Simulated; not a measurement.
# ScAu3, PBE +U: a self-consistent calculation at fixed positions

Program: an electronic-structure code (development build), plane waves with its own PAW datasets. The cell is a known structure type with other elements put in, at an estimated volume. It was generated, and needn't be a real material.

## Input

Lengths are in Å, energies in eV and positions fractional. Keys for the starting density, mixing and convergence are left out.

```yaml
crystal:
  lattice:
    - [4.158966, 0.0, 0.0]
    - [0.0, 4.158966, 0.0]
    - [0.0, 0.0, 4.158966]
  atoms:
    - { symbol: Sc, position: [0.0, 0.0, 0.0] }
    - { symbol: Au, position: [0.0, 0.5, 0.5] }
    - { symbol: Au, position: [0.5, 0.0, 0.5] }
    - { symbol: Au, position: [0.5, 0.5, 0.0] }
kpoints:
  mp_grid: { grid: [4, 4, 4], shift: [0.5, 0.5, 0.5] }
magnetization:
  spin_polarized: false
scf:
  occupations: { method: fermi_dirac }
  lower_state_search: "off"
hamiltonian:
  pseudopotentials: { kind: paw }
  xc: pbe
  hubbard:
    projectors: all-electron-ortho-atomic
    sites: [{ species: Sc, l: d, u_eff: 2.53 }]
basis:
  ecutwfc: 420
```

## Result

- Free energy: -41583.7363 eV per cell, -10395.9341 eV per atom (its zero depends on the PAW datasets)
- Energy extrapolated to zero smearing: -41583.6727 eV per cell
- Valence electrons: 68
- k-points at the start of the run: 4
- Spin: not polarised

Electrons near each atom are the smooth valence density's integral over a sphere (radii in Å: Sc 1.40, Au 1.40). The spheres may overlap, only waves up to 11 Å⁻¹ are summed, and the values aren't ionic charges.

| Atom | Electrons |
|---|---|
| Sc 1 | 9.42 |
| Au 2 | 17.91 |
| Au 3 | 17.91 |
| Au 4 | 17.91 |

Eigenvalues of the Hubbard occupation matrices (for one spin):

- Sc 1 3d: 0.17 0.17 0.17 0.17 0.17

Long-wave Fourier components of the smooth valence density, as the integral over the cell of the density times exp(-iG·r), in electrons:

| h k l | d, Å | Re | Im |
|---|---|---|---|
| 0 0 1 | 4.159 | -6.81 | 0.00 |
| 0 1 0 | 4.159 | -6.81 | 0.00 |
| 1 0 0 | 4.159 | -6.81 | 0.00 |
| 0 1 1 | 2.941 | -5.40 | 0.00 |
| 0 1 -1 | 2.941 | -5.40 | 0.00 |
| 1 0 1 | 2.941 | -5.40 | 0.00 |
| 1 0 -1 | 2.941 | -5.40 | 0.00 |
| 1 1 0 | 2.941 | -5.40 | 0.00 |
| 1 -1 0 | 2.941 | -5.40 | 0.00 |
| 1 1 1 | 2.401 | 32.6 | 0.00 |
| 1 1 -1 | 2.401 | 32.6 | 0.00 |
| 1 -1 1 | 2.401 | 32.6 | 0.00 |
| 1 -1 -1 | 2.401 | 32.6 | 0.00 |
| 0 0 2 | 2.079 | 26.8 | 0.00 |

This state isn't known to be the ground state.
